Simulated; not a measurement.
# Na2Be2As, r2SCAN: a self-consistent calculation at fixed positions

Program: an electronic-structure code (development build), plane waves with its own PAW datasets. The cell is a crystal's, with a point defect. It was generated, and needn't be a real material.

## Input

Lengths are in Å, energies in eV and positions fractional. Keys for the starting density, mixing and convergence are left out.

```yaml
crystal:
  lattice:
    - [3.899915, 0.001964, 0.002043]
    - [-1.948257, 3.369765, -0.004151]
    - [0.004787, -0.008464, 9.112296]
  atoms:
    - { symbol: Na, position: [0.98859, 0.007445, 0.008316] }
    - { symbol: Na, position: [0.01886, 0.016897, 0.496444] }
    - { symbol: Be, position: [0.317189, 0.675982, 0.746037] }
    - { symbol: Be, position: [0.694608, 0.332709, 0.260629] }
    - { symbol: As, position: [0.336391, 0.650349, 0.247303] }
kpoints:
  mp_grid: { grid: [5, 5, 2], shift: [0.5, 0.0, 0.0] }
magnetization:
  spin_polarized: false
scf:
  occupations: { method: fermi_dirac }
  lower_state_search: "off"
hamiltonian:
  pseudopotentials: { kind: paw }
  xc: r2scan
basis:
  ecutwfc: 500
```

## Result

- Free energy: -8027.3652 eV per cell, -1605.4730 eV per atom (its zero depends on the PAW datasets)
- Energy extrapolated to zero smearing: -8027.3439 eV per cell
- Valence electrons: 37
- k-points at the start of the run: 26
- Spin: not polarised

Electrons near each atom are the smooth valence density's integral over a sphere (radii in Å: Na 1.40, Be 1.31, As 1.40). The spheres may overlap, only waves up to 11 Å⁻¹ are summed, and the values aren't ionic charges.

| Atom | Electrons |
|---|---|
| Na 1 | 8.22 |
| Na 2 | 8.23 |
| Be 3 | 1.11 |
| Be 4 | 1.91 |
| As 5 | 14.26 |

Long-wave Fourier components of the smooth valence density, as its integral over the cell times exp(-iG·r), in electrons:

| h k l | d, Å | Re | Im |
|---|---|---|---|
| 0 0 1 | 9.112 | 0.07 | -14.9 |
| 0 0 2 | 4.556 | 0.38 | -0.79 |
| 1 0 0 | 3.377 | 7.71 | -9.61 |
| 1 -1 0 | 3.374 | 8.78 | 10.7 |
| 0 1 0 | 3.371 | 6.85 | 7.70 |
| 1 0 -1 | 3.167 | 7.94 | -3.78 |
| 1 0 1 | 3.167 | -8.05 | 6.01 |
| 1 -1 1 | 3.166 | 8.82 | 4.74 |
| 0 1 -1 | 3.163 | -7.61 | -5.15 |
| 1 -1 -1 | 3.162 | -9.00 | -2.61 |
| 0 1 1 | 3.159 | 7.50 | 6.27 |
| 0 0 3 | 3.037 | -0.43 | 8.78 |
| 1 -1 2 | 2.714 | 17.2 | -8.08 |
| 1 0 -2 | 2.713 | 18.0 | 7.78 |

This state isn't known to be the ground state.
